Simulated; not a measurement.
# TiCo2Sn, a composed functional: a self-consistent calculation at fixed positions

Program: an electronic-structure code (development build), plane waves with its own PAW datasets. The cell matches entry 1525529 of the Crystallography Open Database, at 0.999 times its volume per atom.

## Input

Lengths are in Å, energies in eV and positions fractional. Keys for the starting density, mixing and convergence are left out.

```yaml
crystal:
  lattice:
    - [0.0, 3.037223, 3.037223]
    - [3.037223, 0.0, 3.037223]
    - [3.037223, 3.037223, 0.0]
  atoms:
    - { symbol: Ti, position: [0.5, 0.5, 0.5] }
    - { symbol: Co, position: [0.75, 0.75, 0.75] }
    - { symbol: Sn, position: [0.0, 0.0, 0.0] }
    - { symbol: Co, position: [0.25, 0.25, 0.25] }
kpoints:
  mp_grid: { grid: [3, 3, 3], shift: [0, 0, 0] }
magnetization:
  spin_polarized: false
scf:
  occupations: { method: gaussian, width: 0.1209 }
hamiltonian:
  pseudopotentials: { kind: paw }
  xc: { exchange: pbe, correlation: pbe, exx: { coeff: 0.058 } }
basis:
  ecutwfc: 420
```

## Result

The hybrid ran on the mesh above. Its free energy and density were then corrected to a 5×5×5 mesh, by adding the change that a PBE run showed between the two meshes.

- Free energy: -18776.8457 eV per cell, -4694.2114 eV per atom (its zero depends on the PAW datasets)
- Valence electrons: 60
- k-points at the start of the run: 4
- Spin: not polarised

Electrons near each atom are the smooth valence density's integral over a sphere (radii in Å: Ti 1.40, Co 1.39, Sn 1.40). The spheres may overlap, only waves up to 11 Å⁻¹ are summed, and the values aren't ionic charges.

| Atom | Electrons |
|---|---|
| Ti 1 | 11.09 |
| Co 2 | 16.87 |
| Sn 3 | 12.68 |
| Co 4 | 16.87 |

Long-wave Fourier components of the smooth valence density, as its integral over the cell times exp(-iG·r), in electrons:

| h k l | d, Å | Re | Im |
|---|---|---|---|
| 1 1 1 | 3.507 | 1.08 | 0.00 |
| 0 0 1 | 3.507 | 1.08 | 0.00 |
| 0 1 0 | 3.507 | 1.08 | 0.00 |
| 1 0 0 | 3.507 | 1.08 | 0.00 |
| 0 1 1 | 3.037 | -9.91 | 0.00 |
| 1 0 1 | 3.037 | -9.91 | 0.00 |
| 1 1 0 | 3.037 | -9.91 | 0.00 |
| 1 1 2 | 2.148 | 31.2 | 0.00 |
| 1 2 1 | 2.148 | 31.2 | 0.00 |
| 1 -1 0 | 2.148 | 31.2 | 0.00 |
| 2 1 1 | 2.148 | 31.2 | 0.00 |
| 0 1 -1 | 2.148 | 31.2 | 0.00 |
| 1 0 -1 | 2.148 | 31.2 | 0.00 |
| 1 -1 1 | 1.831 | 0.38 | 0.00 |

This state isn't known to be the ground state.
